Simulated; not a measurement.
# Rh6B4Ce2, r2SCAN +U: a self-consistent calculation at fixed positions

Program: an electronic-structure code (development build), plane waves with its own PAW datasets. The cell matches entry 1533605 of the Crystallography Open Database, at 1.019 times its volume per atom.

## Input

Lengths are in Å, energies in eV and positions fractional. Keys for the starting density, mixing and convergence are left out.

```yaml
crystal:
  lattice:
    - [2.75253954, 4.76753939, 0.0]
    - [8.25761863, -4.76753939, 0.0]
    - [0.0, 0.0, 3.09975203]
  atoms:
    - { symbol: Rh, position: [0.25, 0.75, 0.5] }
    - { symbol: Rh, position: [0.75, 0.25, 0.5] }
    - { symbol: Rh, position: [0.25, 0.25, 0.5] }
    - { symbol: Rh, position: [0.75, 0.75, 0.5] }
    - { symbol: Rh, position: [0.0, 0.5, 0.5] }
    - { symbol: Rh, position: [0.5, 0.0, 0.5] }
    - { symbol: B, position: [0.0, 0.3333, 0.0] }
    - { symbol: B, position: [0.5, 0.8333, 0.0] }
    - { symbol: B, position: [0.49995, 0.16665, 0.0] }
    - { symbol: B, position: [0.99995, 0.66665, 0.0] }
    - { symbol: Ce, position: [0.0, 0.0, 0.0] }
    - { symbol: Ce, position: [0.5, 0.5, 0.0] }
kpoints:
  mp_grid: { grid: [3, 2, 6], shift: [0.0, 0.0, 0.5] }
magnetization:
  spin_polarized: true
scf:
  occupations: { method: fermi_dirac }
hamiltonian:
  pseudopotentials: { kind: paw }
  xc: r2scan
  hubbard:
    projectors: all-electron-ortho-atomic
    sites:
      - { species: Ce, l: f, u_eff: 5.95 }
      - { species: Rh, l: d, u_eff: 0.7 }
basis:
  ecutwfc: 500
```

## Result

- Free energy: -52301.7276 eV per cell, -4358.4773 eV per atom (its zero depends on the PAW datasets)
- Energy extrapolated to zero smearing: -52301.6100 eV per cell
- Valence electrons: 138
- k-points at the start of the run: 18 (the crystal's symmetry wasn't imposed)
- Spin: collinear
- Total spin moment of the cell: about 2.4 μB

Electrons near each atom are the smooth valence density's integral over a sphere (radii in Å: Rh 1.40, B 1.15, Ce 1.40). The spheres may overlap, only waves up to 11 Å⁻¹ are summed, and the values aren't ionic charges. The spin moments are the program's own, from other spheres that don't overlap.

| Atom | Electrons | Spin moment, μB |
|---|---|---|
| Rh 1 | 16.64 | -0.01 |
| Rh 2 | 16.64 | -0.01 |
| Rh 3 | 16.65 | -0.01 |
| Rh 4 | 16.65 | -0.01 |
| Rh 5 | 16.65 | -0.01 |
| Rh 6 | 16.65 | -0.01 |
| B 7 | 2.95 | 0.00 |
| B 8 | 2.95 | 0.00 |
| B 9 | 2.95 | 0.00 |
| B 10 | 2.95 | 0.00 |
| Ce 11 | 9.43 | 1.10 |
| Ce 12 | 9.43 | 1.10 |

Long-wave Fourier components of the smooth valence density, as its integral over the cell times exp(-iG·r), in electrons:

| h k l | d, Å | Re | Im |
|---|---|---|---|
| 1 -1 0 | 4.768 | -16.5 | 0.00 |
| 0 2 0 | 4.768 | -16.5 | 0.00 |
| 1 1 0 | 4.768 | -16.6 | 0.00 |
| 0 0 1 | 3.100 | -50.8 | 0.00 |
| 1 -3 0 | 2.752 | -7.77 | 0.00 |
| 2 0 0 | 2.752 | -7.78 | 0.00 |
| 1 3 0 | 2.752 | -7.77 | 0.00 |
| 1 -1 1 | 2.599 | 23.5 | 0.00 |
| 1 -1 -1 | 2.599 | 23.5 | 0.00 |
| 0 2 1 | 2.599 | 23.5 | 0.00 |
| 0 2 -1 | 2.599 | 23.5 | 0.00 |
| 1 1 1 | 2.599 | 23.5 | 0.00 |
| 1 1 -1 | 2.599 | 23.5 | 0.00 |
| 2 -2 0 | 2.384 | 54.8 | 0.00 |

This state isn't known to be the ground state. An open f shell has many self-consistent states, and a run often ends in a higher one.
